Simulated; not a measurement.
# Tm4Sn2Zn10, PBEsol: a self-consistent calculation at fixed positions

Program: an electronic-structure code (development build), plane waves with its own PAW datasets. The cell is a known structure type with other elements put in, at an estimated volume. It was generated, and needn't be a real material.

## Input

Lengths are in Å, energies in eV and positions fractional. Keys for the starting density, mixing and convergence are left out.

```yaml
crystal:
  lattice:
    - [4.341394, 0.0, 0.0]
    - [2.170697, -8.033655, 0.0]
    - [0.0, 0.0, -8.802585]
  atoms:
    - { symbol: Tm, position: [0.79501, 0.40998, 0.75] }
    - { symbol: Tm, position: [0.20499, 0.59002, 0.25] }
    - { symbol: Tm, position: [0.0, 0.0, 0.0] }
    - { symbol: Tm, position: [0.0, 0.0, 0.5] }
    - { symbol: Sn, position: [0.44456, 0.11088, 0.75] }
    - { symbol: Sn, position: [0.55544, 0.88912, 0.25] }
    - { symbol: Zn, position: [0.18568, 0.62864, 0.89143] }
    - { symbol: Zn, position: [0.81432, 0.37136, 0.39143] }
    - { symbol: Zn, position: [0.81432, 0.37136, 0.10857] }
    - { symbol: Zn, position: [0.18568, 0.62864, 0.60857] }
    - { symbol: Zn, position: [0.34375, 0.3125, 0.98334] }
    - { symbol: Zn, position: [0.65625, 0.6875, 0.48334] }
    - { symbol: Zn, position: [0.65625, 0.6875, 0.01666] }
    - { symbol: Zn, position: [0.34375, 0.3125, 0.51666] }
    - { symbol: Zn, position: [0.6043, 0.7914, 0.75] }
    - { symbol: Zn, position: [0.3957, 0.2086, 0.25] }
kpoints:
  mp_grid: { grid: [4, 3, 2], shift: [0.5, 0.5, 0.5] }
magnetization:
  spin_polarized: false
scf:
  occupations: { method: fermi_dirac }
  lower_state_search: "off"
hamiltonian:
  pseudopotentials: { kind: paw }
  xc: pbesol
basis:
  ecutwfc: 420
```

## Result

- Free energy: -95896.5582 eV per cell, -5993.5349 eV per atom (its zero depends on the PAW datasets)
- Energy extrapolated to zero smearing: -95895.7598 eV per cell
- Valence electrons: 240
- k-points at the start of the run: 6
- Spin: not polarised

Electrons near each atom are the smooth valence density's integral over a sphere (radii in Å: Tm 1.40, Sn 1.40, Zn 1.40). The spheres may overlap, only waves up to 11 Å⁻¹ are summed, and the values aren't ionic charges.

| Atom | Electrons |
|---|---|
| Tm 1 | 20.91 |
| Tm 2 | 20.91 |
| Tm 3 | 20.81 |
| Tm 4 | 20.81 |
| Sn 5 | 12.53 |
| Sn 6 | 12.53 |
| Zn 7 | 11.44 |
| Zn 8 | 11.44 |
| Zn 9 | 11.44 |
| Zn 10 | 11.44 |
| Zn 11 | 11.52 |
| Zn 12 | 11.52 |
| Zn 13 | 11.52 |
| Zn 14 | 11.52 |
| Zn 15 | 11.35 |
| Zn 16 | 11.35 |

Long-wave Fourier components of the smooth valence density, as its integral over the cell times exp(-iG·r), in electrons:

| h k l | d, Å | Re | Im |
|---|---|---|---|
| 0 1 0 | 8.034 | -16.5 | 0.00 |
| 0 1 1 | 5.934 | 0.86 | 0.00 |
| 0 1 -1 | 5.934 | -0.86 | 0.00 |
| 0 0 2 | 4.401 | 6.03 | 0.00 |
| 1 0 0 | 4.191 | 5.76 | 0.00 |
| 1 1 0 | 4.191 | 5.76 | 0.00 |
| 0 2 0 | 4.017 | 9.30 | 0.00 |
| 0 1 2 | 3.860 | 26.1 | 0.00 |
| 0 1 -2 | 3.860 | 26.1 | 0.00 |
| 1 0 1 | 3.784 | -13.6 | 0.00 |
| 1 0 -1 | 3.784 | 13.6 | 0.00 |
| 1 1 1 | 3.784 | 13.6 | 0.00 |
| 1 1 -1 | 3.784 | -13.6 | 0.00 |
| 0 2 1 | 3.654 | -1.28 | 0.00 |

This state isn't known to be the ground state.
